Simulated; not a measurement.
# ThTe, PBE +U: a self-consistent calculation at fixed positions

Program: an electronic-structure code (development build), plane waves with its own PAW datasets. The cell matches entry 1527468 of the Crystallography Open Database, at 1.046 times its volume per atom.

## Input

Lengths are in Å, energies in eV and positions fractional. Keys for the starting density, mixing and convergence are left out.

```yaml
crystal:
  lattice:
    - [3.881251, 0.0, 0.0]
    - [0.0, 3.881251, 0.0]
    - [0.0, 0.0, 3.881251]
  atoms:
    - { symbol: Th, position: [0.0, 0.0, 0.0] }
    - { symbol: Te, position: [0.5, 0.5, 0.5] }
kpoints:
  mp_grid: { grid: [5, 5, 5], shift: [0.0, 0.0, 0.0] }
magnetization:
  spin_polarized: false
scf:
  occupations: { method: cold, width: 0.1312 }
  lower_state_search: "off"
hamiltonian:
  pseudopotentials: { kind: paw }
  xc: pbe
  hubbard:
    projectors: all-electron-ortho-atomic
    sites: [{ species: Th, l: f, u_eff: 1.87 }]
basis:
  ecutwfc: 420
```

## Result

- Free energy: -20215.3505 eV per cell, -10107.6752 eV per atom (its zero depends on the PAW datasets)
- Energy extrapolated to zero smearing: -20215.3491 eV per cell
- Valence electrons: 28
- k-points at the start of the run: 10
- Spin: not polarised

Electrons near each atom are the smooth valence density's integral over a sphere (radii in Å: Th 1.40, Te 1.40). The spheres may overlap, only waves up to 11 Å⁻¹ are summed, and the values aren't ionic charges.

| Atom | Electrons |
|---|---|
| Th 1 | 8.50 |
| Te 2 | 14.21 |

Eigenvalues of the Hubbard occupation matrices (for one spin):

- Th 1 5f: 0.01 0.01 0.01 0.03 0.03 0.03 0.06

Long-wave Fourier components of the smooth valence density, as its integral over the cell times exp(-iG·r), in electrons:

| h k l | d, Å | Re | Im |
|---|---|---|---|
| 0 0 1 | 3.881 | -5.56 | 0.00 |
| 0 1 0 | 3.881 | -5.56 | 0.00 |
| 1 0 0 | 3.881 | -5.56 | 0.00 |
| 0 1 1 | 2.744 | 11.7 | 0.00 |
| 0 1 -1 | 2.744 | 11.7 | 0.00 |
| 1 0 1 | 2.744 | 11.7 | 0.00 |
| 1 0 -1 | 2.744 | 11.7 | 0.00 |
| 1 1 0 | 2.744 | 11.7 | 0.00 |
| 1 -1 0 | 2.744 | 11.7 | 0.00 |
| 1 1 1 | 2.241 | -5.31 | 0.00 |
| 1 1 -1 | 2.241 | -5.31 | 0.00 |
| 1 -1 1 | 2.241 | -5.31 | 0.00 |
| 1 -1 -1 | 2.241 | -5.31 | 0.00 |
| 0 0 2 | 1.941 | 6.68 | 0.00 |

This state isn't known to be the ground state.
